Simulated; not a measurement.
# CuCrS2, a composed functional: a self-consistent calculation at fixed positions

Program: an electronic-structure code (development build), plane waves with its own PAW datasets. The cell is strained, with displaced atoms. It was generated, and needn't be a real material.

## Input

Lengths are in Å, energies in eV and positions fractional. Keys for the starting density, mixing and convergence are left out.

```yaml
crystal:
  lattice:
    - [3.494824, -0.041509, -0.026454]
    - [-1.78336, 3.082383, 0.002097]
    - [-0.023394, -2.064091, 6.298598]
  atoms:
    - { symbol: Cu, position: [0.143415, 0.29474, 0.444123], spin: 1.0 }
    - { symbol: Cr, position: [0.935153, 0.905757, 0.984787], spin: 3.0 }
    - { symbol: S, position: [0.303671, 0.491762, 0.731861], spin: 0.0 }
    - { symbol: S, position: [0.806616, 0.590812, 0.278643], spin: 0.0 }
kpoints:
  mp_grid: { grid: [4, 4, 2], shift: [0, 0, 0] }
magnetization:
  spin_polarized: true
scf:
  occupations: { method: fermi_dirac }
hamiltonian:
  pseudopotentials: { kind: paw }
  xc:
    exchange: pbe
    correlation: pbe
    exx: { coeff: 0.139, omega: 0.219 }
basis:
  ecutwfc: 420
```

## Result

The hybrid ran on the mesh above. Its free energy and density were then corrected to a 6×6×3 mesh, by adding the change that a PBE run showed between the two meshes.

- Free energy: -11806.4357 eV per cell, -2951.6089 eV per atom (its zero depends on the PAW datasets)
- Valence electrons: 45
- k-points at the start of the run: 20
- Spin: collinear
- Total spin moment of the cell: about 3.0 μB

Electrons near each atom are the smooth valence density's integral over a sphere (radii in Å: Cu 1.40, Cr 1.40, S 1.32). The spheres may overlap, only waves up to 11 Å⁻¹ are summed, and the values aren't ionic charges. The spin moments are the program's own, from other spheres that don't overlap.

| Atom | Electrons | Spin moment, μB |
|---|---|---|
| Cu 1 | 19.56 | -0.14 |
| Cr 2 | 13.02 | 3.05 |
| S 3 | 5.95 | -0.14 |
| S 4 | 5.56 | -0.11 |

Long-wave Fourier components of the smooth valence density, as the integral over the cell of the density times exp(-iG·r), in electrons:

| h k l | d, Å | Re | Im |
|---|---|---|---|
| 0 0 1 | 6.290 | -5.66 | -4.81 |
| 0 0 2 | 3.145 | 15.3 | 11.8 |
| 1 -1 0 | 3.031 | 19.3 | 10.0 |
| 0 1 -1 | 3.025 | 16.0 | 16.5 |
| 1 0 0 | 2.959 | 17.5 | -7.65 |
| 1 -1 1 | 2.908 | 0.42 | -14.1 |
| 0 1 0 | 2.905 | -0.98 | -7.38 |
| 1 0 -1 | 2.876 | -0.42 | 17.9 |
| 1 -1 -1 | 2.582 | 0.43 | -10.2 |
| 0 1 -2 | 2.577 | 0.25 | -4.99 |
| 1 0 1 | 2.515 | -0.84 | 9.65 |
| 1 0 -2 | 2.370 | 8.09 | -11.3 |
| 0 1 1 | 2.369 | 6.39 | 17.5 |
| 1 -1 2 | 2.369 | 6.77 | 12.9 |

This state isn't known to be the ground state. The atoms' spin moments are those before the correction to the finer mesh. A hybrid can settle in a wrong state on a partly filled d or f shell, so these values are doubtful.
